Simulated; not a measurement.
# UO6B2, PBE: a self-consistent calculation at fixed positions

Program: an electronic-structure code (development build), plane waves with its own PAW datasets. The cell matches entry 4315184 of the Crystallography Open Database, at 1.030 times its volume per atom.

## Input

Lengths are in Å, energies in eV and positions fractional. Keys for the starting density, mixing and convergence are left out.

```yaml
crystal:
  lattice:
    - [5.28154939, 2.11363964, 0.0]
    - [5.28154939, -2.11363964, 0.0]
    - [1.92119407, 0.0, -5.34539835]
  atoms:
    - { symbol: U, position: [0.0373, 0.9627, 0.0] }
    - { symbol: O, position: [0.1498, 0.0698, 0.1784] }
    - { symbol: O, position: [0.9302, 0.8502, 0.8216] }
    - { symbol: B, position: [0.4435, 0.1575, 0.397] }
    - { symbol: B, position: [0.8425, 0.5565, 0.603] }
    - { symbol: O, position: [0.4329, 0.3729, 0.2053] }
    - { symbol: O, position: [0.6271, 0.5671, 0.7947] }
    - { symbol: O, position: [0.7553, 0.8177, 0.4039] }
    - { symbol: O, position: [0.1823, 0.2447, 0.5961] }
kpoints:
  mp_grid: { grid: [5, 5, 4], shift: [0.5, 0.5, 0.0] }
magnetization:
  spin_polarized: true
scf:
  occupations: { method: fermi_dirac }
hamiltonian:
  pseudopotentials: { kind: paw }
  xc: pbe
basis:
  ecutwfc: 420
```

## Result

- Free energy: -17816.3072 eV per cell, -1979.5897 eV per atom (its zero depends on the PAW datasets)
- Energy extrapolated to zero smearing: -17816.3072 eV per cell
- Valence electrons: 56
- k-points at the start of the run: 33
- Spin: collinear, with every site's spin moment under 0.01 μB

Electrons near each atom are the smooth valence density's integral over a sphere (radii in Å: U 1.40, O 0.95, B 1.15). The spheres may overlap, only waves up to 11 Å⁻¹ are summed, and the values aren't ionic charges.

| Atom | Electrons |
|---|---|
| U 1 | 11.99 |
| O 2 | 5.83 |
| O 3 | 5.83 |
| B 4 | 5.33 |
| B 5 | 5.33 |
| O 6 | 5.89 |
| O 7 | 5.89 |
| O 8 | 6.03 |
| O 9 | 6.03 |

Long-wave Fourier components of the smooth valence density, as the integral over the cell of the density times exp(-iG·r), in electrons:

| h k l | d, Å | Re | Im |
|---|---|---|---|
| 0 0 1 | 5.345 | 5.38 | 0.00 |
| 1 1 0 | 4.970 | 2.30 | 0.00 |
| 1 1 1 | 4.471 | 24.9 | 0.00 |
| 0 1 0 | 3.890 | 8.36 | 0.91 |
| 1 0 0 | 3.890 | 8.36 | -0.91 |
| 0 1 1 | 3.364 | -0.41 | -1.87 |
| 1 0 1 | 3.364 | -0.41 | 1.87 |
| 1 1 -1 | 3.147 | 12.3 | 0.00 |
| 0 1 -1 | 2.964 | 10.5 | 6.46 |
| 1 0 -1 | 2.964 | 10.5 | -6.46 |
| 1 1 2 | 2.778 | -9.05 | 0.00 |
| 0 0 2 | 2.673 | -4.31 | 0.00 |
| 2 1 1 | 2.637 | -10.4 | 2.96 |
| 1 2 1 | 2.637 | -10.4 | -2.96 |

This state isn't known to be the ground state. An open f shell has many self-consistent states, and a run often ends in a higher one.
